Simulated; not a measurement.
# Li4Pt2, RPBE: a self-consistent calculation at fixed positions

Program: an electronic-structure code (development build), plane waves with its own PAW datasets. The cell is strained, with displaced atoms. It was generated, and needn't be a real material.

## Input

Lengths are in Å, energies in eV and positions fractional. Keys for the starting density, mixing and convergence are left out.

```yaml
crystal:
  lattice:
    - [4.216813, 0.058433, 0.050042]
    - [-2.026168, 3.766814, 2.775745]
    - [2.089436, -3.647053, 2.661716]
  atoms:
    - { symbol: Li, position: [0.34623, 0.07197, 0.402018] }
    - { symbol: Li, position: [0.337692, 0.579963, 0.907795] }
    - { symbol: Li, position: [0.630606, 0.441832, 0.086197] }
    - { symbol: Li, position: [0.631133, 0.890585, 0.604416] }
    - { symbol: Pt, position: [0.031508, 0.009911, 0.975737] }
    - { symbol: Pt, position: [0.963312, 0.479618, 0.492968] }
kpoints:
  mp_grid: { grid: [5, 4, 4], shift: [0.5, 0.0, 0.0] }
magnetization:
  spin_polarized: false
scf:
  occupations: { method: fermi_dirac, width: 0.0159 }
  lower_state_search: "off"
hamiltonian:
  pseudopotentials: { kind: paw }
  xc: rpbe
basis:
  ecutwfc: 420
```

## Result

- Free energy: -25898.2848 eV per cell, -4316.3808 eV per atom (its zero depends on the PAW datasets)
- Energy extrapolated to zero smearing: -25898.2842 eV per cell
- Valence electrons: 48
- k-points at the start of the run: 42
- Spin: not polarised

Electrons near each atom are the smooth valence density's integral over a sphere (radii in Å: Li 1.40, Pt 1.40). The spheres may overlap, only waves up to 11 Å⁻¹ are summed, and the values aren't ionic charges.

| Atom | Electrons |
|---|---|
| Li 1 | 2.85 |
| Li 2 | 2.89 |
| Li 3 | 2.87 |
| Li 4 | 2.91 |
| Pt 5 | 16.95 |
| Pt 6 | 16.94 |

Long-wave Fourier components of the smooth valence density, as its integral over the cell times exp(-iG·r), in electrons:

| h k l | d, Å | Re | Im |
|---|---|---|---|
| 0 1 0 | 4.486 | -0.22 | -1.98 |
| 0 0 1 | 4.304 | 0.04 | 1.69 |
| 0 1 -1 | 3.732 | 21.8 | -1.70 |
| 1 0 0 | 3.713 | 20.1 | -0.04 |
| 1 -1 1 | 3.629 | 21.8 | 1.95 |
| 1 0 1 | 3.367 | 0.25 | -3.87 |
| 1 -1 0 | 3.294 | 0.37 | -2.71 |
| 0 1 1 | 2.716 | 12.4 | 2.40 |
| 1 1 0 | 2.562 | 0.10 | -6.08 |
| 1 -2 1 | 2.477 | -0.69 | 1.66 |
| 1 0 -1 | 2.463 | -0.27 | -4.56 |
| 1 -1 2 | 2.442 | 0.53 | -1.01 |
| 0 2 -1 | 2.300 | 0.96 | -3.73 |
| 0 2 0 | 2.243 | 18.3 | 1.02 |

This state isn't known to be the ground state.
